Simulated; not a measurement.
# Fe2Ti2O6, PBE +U: a self-consistent calculation at fixed positions

Program: an electronic-structure code (development build), plane waves with its own PAW datasets. The cell matches entry 9000910 of the Crystallography Open Database, at 0.985 times its volume per atom.

## Input

Lengths are in Å, energies in eV and positions fractional. Keys for the starting density, mixing and convergence are left out.

```yaml
crystal:
  lattice:
    - [2.55759619, 1.47663223, 4.71768348]
    - [-2.55759619, 1.47663223, 4.71768348]
    - [0.0, -2.95325451, 4.71768348]
  atoms:
    - { symbol: Fe, position: [0.35732, 0.35732, 0.35732] }
    - { symbol: Fe, position: [0.64268, 0.64268, 0.64268] }
    - { symbol: Ti, position: [0.14748, 0.14748, 0.14748] }
    - { symbol: Ti, position: [0.85252, 0.85252, 0.85252] }
    - { symbol: O, position: [0.56342, 0.95099, 0.21984] }
    - { symbol: O, position: [0.21984, 0.56342, 0.95099] }
    - { symbol: O, position: [0.95099, 0.21984, 0.56342] }
    - { symbol: O, position: [0.43658, 0.04901, 0.78016] }
    - { symbol: O, position: [0.78016, 0.43658, 0.04901] }
    - { symbol: O, position: [0.04901, 0.78016, 0.43658] }
kpoints:
  mp_grid: { grid: [4, 4, 4], shift: [0.5, 0.5, 0.5] }
magnetization:
  spin_polarized: true
scf:
  occupations: { method: gaussian, width: 0.0588 }
hamiltonian:
  pseudopotentials: { kind: paw }
  xc: pbe
  hubbard:
    projectors: all-electron-ortho-atomic
    sites: [{ species: Ti, l: d, u_eff: 6.4 }]
basis:
  ecutwfc: 420
```

## Result

- Free energy: -17361.1653 eV per cell, -1736.1165 eV per atom (its zero depends on the PAW datasets)
- Energy extrapolated to zero smearing: -17361.1572 eV per cell
- Valence electrons: 92
- k-points at the start of the run: 12
- Spin: collinear
- Total spin moment of the cell: about 8.0 μB

Electrons near each atom are the smooth valence density's integral over a sphere (radii in Å: Fe 1.40, Ti 1.40, O 0.95). The spheres may overlap, only waves up to 11 Å⁻¹ are summed, and the values aren't ionic charges. The spin moments are the program's own, from other spheres that don't overlap.

| Atom | Electrons | Spin moment, μB |
|---|---|---|
| Fe 1 | 15.37 | 3.36 |
| Fe 2 | 15.37 | 3.36 |
| Ti 3 | 11.87 | 0.05 |
| Ti 4 | 11.87 | 0.05 |
| O 5 | 5.77 | 0.08 |
| O 6 | 5.77 | 0.08 |
| O 7 | 5.77 | 0.08 |
| O 8 | 5.77 | 0.08 |
| O 9 | 5.77 | 0.08 |
| O 10 | 5.77 | 0.08 |

Long-wave Fourier components of the smooth valence density, as its integral over the cell times exp(-iG·r), in electrons:

| h k l | d, Å | Re | Im |
|---|---|---|---|
| 1 1 1 | 4.718 | 3.89 | 0.00 |
| 0 0 1 | 4.228 | -3.52 | 0.00 |
| 0 1 0 | 4.228 | -3.52 | 0.00 |
| 1 0 0 | 4.228 | -3.52 | 0.00 |
| 0 1 1 | 3.755 | -13.2 | 0.00 |
| 1 0 1 | 3.755 | -13.2 | 0.00 |
| 1 1 0 | 3.755 | -13.2 | 0.00 |
| 1 1 2 | 2.765 | -28.4 | 0.00 |
| 1 2 1 | 2.765 | -28.4 | 0.00 |
| 2 1 1 | 2.765 | -28.4 | 0.00 |
| 0 1 -1 | 2.558 | 21.4 | 0.00 |
| 1 0 -1 | 2.558 | 21.4 | 0.00 |
| 1 -1 0 | 2.558 | 21.4 | 0.00 |
| 1 2 2 | 2.385 | 2.34 | 0.00 |

This state isn't known to be the ground state.
